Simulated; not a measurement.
# Cd2In4S8, revPBE: a self-consistent calculation at fixed positions

Program: an electronic-structure code (development build), plane waves with its own PAW datasets. The cell is a known structure type with other elements put in, at an estimated volume. It was generated, and needn't be a real material.

## Input

Lengths are in Å, energies in eV and positions fractional. Keys for the starting density, mixing and convergence are left out.

```yaml
crystal:
  lattice:
    - [0.0, 5.444957, 5.444957]
    - [5.444957, 0.0, 5.444957]
    - [5.444957, 5.444957, 0.0]
  atoms:
    - { symbol: Cd, position: [0.0, 0.0, 0.0] }
    - { symbol: Cd, position: [0.25, 0.25, 0.25] }
    - { symbol: In, position: [0.625, 0.625, 0.625] }
    - { symbol: In, position: [0.125, 0.625, 0.625] }
    - { symbol: In, position: [0.625, 0.625, 0.125] }
    - { symbol: In, position: [0.625, 0.125, 0.625] }
    - { symbol: S, position: [0.388, 0.388, 0.388] }
    - { symbol: S, position: [0.414, 0.862, 0.862] }
    - { symbol: S, position: [0.388, 0.388, 0.836] }
    - { symbol: S, position: [0.862, 0.414, 0.862] }
    - { symbol: S, position: [0.836, 0.388, 0.388] }
    - { symbol: S, position: [0.862, 0.862, 0.862] }
    - { symbol: S, position: [0.388, 0.836, 0.388] }
    - { symbol: S, position: [0.862, 0.862, 0.414] }
kpoints:
  mp_grid: { grid: [3, 3, 3], shift: [0.0, 0.0, 0.0] }
magnetization:
  spin_polarized: false
scf:
  occupations: { method: cold, width: 0.0109 }
  lower_state_search: "off"
hamiltonian:
  pseudopotentials: { kind: paw }
  xc: revpbe
basis:
  ecutwfc: 420
```

## Result

- Free energy: -46180.4037 eV per cell, -3298.6003 eV per atom (its zero depends on the PAW datasets)
- Energy extrapolated to zero smearing: -46180.4037 eV per cell
- Valence electrons: 140
- k-points at the start of the run: 4
- Spin: not polarised

Electrons near each atom are the smooth valence density's integral over a sphere (radii in Å: Cd 1.40, In 1.40, S 1.32). The spheres may overlap, only waves up to 11 Å⁻¹ are summed, and the values aren't ionic charges.

| Atom | Electrons |
|---|---|
| Cd 1 | 18.65 |
| Cd 2 | 18.65 |
| In 3 | 11.47 |
| In 4 | 11.47 |
| In 5 | 11.47 |
| In 6 | 11.47 |
| S 7 | 5.39 |
| S 8 | 5.39 |
| S 9 | 5.39 |
| S 10 | 5.39 |
| S 11 | 5.39 |
| S 12 | 5.39 |
| S 13 | 5.39 |
| S 14 | 5.39 |

Long-wave Fourier components of the smooth valence density, as its integral over the cell times exp(-iG·r), in electrons:

| h k l | d, Å | Re | Im |
|---|---|---|---|
| 0 0 1 | 6.287 | -1.27 | 1.27 |
| 0 1 0 | 6.287 | -1.27 | 1.27 |
| 1 0 0 | 6.287 | -1.27 | 1.27 |
| 1 1 1 | 6.287 | -1.27 | -1.27 |
| 1 2 1 | 3.850 | 31.5 | 0.00 |
| 2 1 1 | 3.850 | 31.5 | 0.00 |
| 0 1 -1 | 3.850 | 31.5 | 0.00 |
| 1 0 -1 | 3.850 | 31.5 | 0.00 |
| 1 1 2 | 3.850 | 31.5 | 0.00 |
| 1 -1 0 | 3.850 | 31.5 | 0.00 |
| 0 1 2 | 3.283 | 24.9 | 24.9 |
| 0 2 1 | 3.283 | 24.9 | 24.9 |
| 1 0 2 | 3.283 | 24.9 | 24.9 |
| 1 1 -1 | 3.283 | 24.9 | -24.9 |

This state isn't known to be the ground state.
